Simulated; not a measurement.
# Li4Ge2Te2O12, PBE: a self-consistent calculation at fixed positions

Program: an electronic-structure code (development build), plane waves with its own PAW datasets. The cell is a slab in vacuum. It was generated, and needn't be a real material.

## Input

Lengths are in Å, energies in eV and positions fractional. Keys for the starting density, mixing and convergence are left out.

```yaml
crystal:
  lattice:
    - [4.849613, 0.0, 0.0]
    - [-2.318087, -4.920357, 0.0]
    - [0.0, 0.0, 20.163506]
  atoms:
    - { symbol: Li, position: [0.42853, 0.811029, 0.06935] }
    - { symbol: Li, position: [0.813112, 0.54367, 0.268054] }
    - { symbol: Li, position: [0.060103, 0.077765, 0.01647] }
    - { symbol: Li, position: [0.430257, 0.803556, 0.215752] }
    - { symbol: Ge, position: [0.711133, 0.370637, 0.108417] }
    - { symbol: Ge, position: [0.08872, 0.111678, 0.309473] }
    - { symbol: Te, position: [0.156639, 0.249811, 0.173931] }
    - { symbol: Te, position: [0.516216, 0.981961, 0.37574] }
    - { symbol: O, position: [0.127161, 0.542339, 0.130307] }
    - { symbol: O, position: [0.491353, 0.281831, 0.332689] }
    - { symbol: O, position: [0.581405, 0.484378, 0.182999] }
    - { symbol: O, position: [0.952649, 0.210621, 0.382881] }
    - { symbol: O, position: [0.715906, 0.653482, 0.055104] }
    - { symbol: O, position: [0.09197, 0.383747, 0.256722] }
    - { symbol: O, position: [0.292458, 0.1419, 0.100337] }
    - { symbol: O, position: [0.663984, 0.872291, 0.298104] }
    - { symbol: O, position: [0.767025, 0.233409, 0.030859] }
    - { symbol: O, position: [0.159832, 0.971416, 0.231553] }
    - { symbol: O, position: [0.738544, 0.070384, 0.152576] }
    - { symbol: O, position: [0.121072, 0.811607, 0.35217] }
kpoints:
  mp_grid: { grid: [4, 4, 1], shift: [0.5, 0.5, 0.0] }
magnetization:
  spin_polarized: false
scf:
  occupations: { method: fermi_dirac }
  lower_state_search: "off"
hamiltonian:
  pseudopotentials: { kind: paw }
  xc: pbe
basis:
  ecutwfc: 420
```

## Result

- Free energy: -30172.5760 eV per cell, -1508.6288 eV per atom (its zero depends on the PAW datasets)
- Energy extrapolated to zero smearing: -30172.4398 eV per cell
- Valence electrons: 144
- k-points at the start of the run: 8
- Spin: not polarised

Electrons near each atom are the smooth valence density's integral over a sphere (radii in Å: Li 1.40, Ge 1.40, Te 1.40, O 0.95). The spheres may overlap, only waves up to 11 Å⁻¹ are summed, and the values aren't ionic charges.

| Atom | Electrons |
|---|---|
| Li 1 | 3.10 |
| Li 2 | 3.33 |
| Li 3 | 2.90 |
| Li 4 | 3.49 |
| Ge 5 | 14.99 |
| Ge 6 | 15.19 |
| Te 7 | 15.87 |
| Te 8 | 15.11 |
| O 9 | 5.85 |
| O 10 | 5.81 |
| O 11 | 5.84 |
| O 12 | 5.76 |
| O 13 | 5.52 |
| O 14 | 5.87 |
| O 15 | 5.90 |
| O 16 | 5.79 |
| O 17 | 5.57 |
| O 18 | 5.84 |
| O 19 | 5.81 |
| O 20 | 5.84 |

Long-wave Fourier components of the smooth valence density, as its integral over the cell times exp(-iG·r), in electrons:

| h k l | d, Å | Re | Im |
|---|---|---|---|
| 0 0 1 | 20.163 | 21.6 | -107 |
| 0 0 2 | 10.082 | -31.3 | -12.8 |
| 0 0 3 | 6.721 | 12.3 | -21.5 |
| 0 0 4 | 5.041 | -31.4 | -20.0 |
| 0 1 0 | 4.920 | 17.0 | -34.0 |
| 0 1 1 | 4.780 | -44.4 | -25.3 |
| 0 1 -1 | 4.780 | 5.41 | 2.07 |
| 0 1 2 | 4.422 | -19.6 | 35.8 |
| 0 1 -2 | 4.422 | 6.22 | -22.6 |
| 1 0 0 | 4.387 | 5.42 | 0.16 |
| 1 -1 0 | 4.312 | 3.04 | 1.92 |
| 1 0 1 | 4.287 | -5.71 | 3.61 |
| 1 0 -1 | 4.287 | 8.75 | 16.7 |
| 1 -1 1 | 4.217 | 7.09 | -13.3 |

This state isn't known to be the ground state.
